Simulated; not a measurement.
# CdCrF6, PBE +U with spin-orbit coupling: a self-consistent calculation at fixed positions

Program: an electronic-structure code (development build), plane waves with its own PAW datasets. The cell is strained, with displaced atoms. It was generated, and needn't be a real material.

## Input

Lengths are in Å, energies in eV and positions fractional. Keys for the starting density, mixing and convergence are left out.

```yaml
crystal:
  lattice:
    - [2.678703, 4.561768, 0.018479]
    - [-2.651322, 4.54596, -0.027781]
    - [0.033098, -3.040812, 4.821866]
  atoms:
    - { symbol: Cd, position: [0.50558, 0.483529, 0.497678] }
    - { symbol: Cr, position: [0.984741, 0.016705, 0.003192], spin: 3, spin_axis: [0.00581, -0.53341, 0.84584] }
    - { symbol: F, position: [0.233648, 0.630317, 0.798625] }
    - { symbol: F, position: [0.942119, 0.193226, 0.759679] }
    - { symbol: F, position: [0.629048, 0.948663, 0.789039] }
    - { symbol: F, position: [0.789869, 0.381335, 0.234334] }
    - { symbol: F, position: [0.084331, 0.762833, 0.216708] }
    - { symbol: F, position: [0.367997, 0.067982, 0.230534] }
kpoints:
  mp_grid: { grid: [4, 4, 4], shift: [0.0, 0.0, 0.5] }
magnetization:
  noncollinear: true
  spin_orbit: true
scf:
  occupations: { method: fermi_dirac }
hamiltonian:
  pseudopotentials: { kind: paw_fr }
  xc: pbe
  hubbard:
    projectors: all-electron-ortho-atomic
    sites: [{ species: Cr, l: d, u_eff: 4.9 }]
basis:
  ecutwfc: 420
```

## Result

- Free energy: -16483.3966 eV per cell, -2060.4246 eV per atom (its zero depends on the PAW datasets)
- Energy extrapolated to zero smearing: -16483.3961 eV per cell
- Valence electrons: 76
- k-points at the start of the run: 64
- Spin: spinor wavefunctions
- Total spin moment of the cell: about (-0.2, -2.0, -0.2) μB

Electrons near each atom are the smooth valence density's integral over a sphere (radii in Å: Cd 1.40, Cr 1.40, F 0.96). The spheres may overlap, only waves up to 11 Å⁻¹ are summed, and the values aren't ionic charges. The spin moments are the program's own, under a smooth weight round each atom that overlaps its neighbours', so an atom can show some of a neighbour's spin and they needn't add up to the total.

| Atom | Electrons | Spin moment (x, y, z), μB |
|---|---|---|
| Cd 1 | 18.39 | 0.00, 0.00, 0.00 |
| Cr 2 | 14.31 | -0.23, -1.91, -0.20 |
| F 3 | 6.67 | -0.01, -0.06, -0.01 |
| F 4 | 6.68 | -0.01, -0.11, -0.01 |
| F 5 | 6.69 | -0.02, -0.13, -0.01 |
| F 6 | 6.69 | -0.01, -0.12, -0.01 |
| F 7 | 6.67 | -0.01, -0.08, -0.01 |
| F 8 | 6.69 | -0.01, -0.08, -0.01 |

Eigenvalues of the Hubbard occupation matrices (spin and orbital together):

- Cr 2 3d: 0.11 0.11 0.15 0.26 0.27 0.30 0.35 0.36 0.97 0.97

Long-wave Fourier components of the smooth valence density, as its integral over the cell times exp(-iG·r), in electrons:

| h k l | d, Å | Re | Im |
|---|---|---|---|
| 0 0 1 | 4.818 | 1.36 | -0.76 |
| 1 0 0 | 4.412 | -0.27 | 0.35 |
| 0 1 0 | 4.353 | 0.32 | -2.66 |
| 1 1 -1 | 4.346 | 0.88 | -0.62 |
| 0 1 -1 | 3.902 | 27.2 | 0.30 |
| 1 0 -1 | 3.863 | 28.0 | -0.45 |
| 1 1 0 | 3.849 | 28.9 | 1.11 |
| 1 0 1 | 2.864 | 20.0 | -0.96 |
| 1 1 -2 | 2.834 | 21.5 | 2.21 |
| 0 1 1 | 2.817 | 21.0 | 4.09 |
| 1 -1 0 | 2.665 | 6.14 | 0.54 |
| 2 1 -1 | 2.645 | 6.15 | 1.38 |
| 1 2 -1 | 2.631 | 6.88 | 0.30 |
| 0 1 -2 | 2.464 | -6.51 | -0.33 |

This state isn't known to be the ground state.
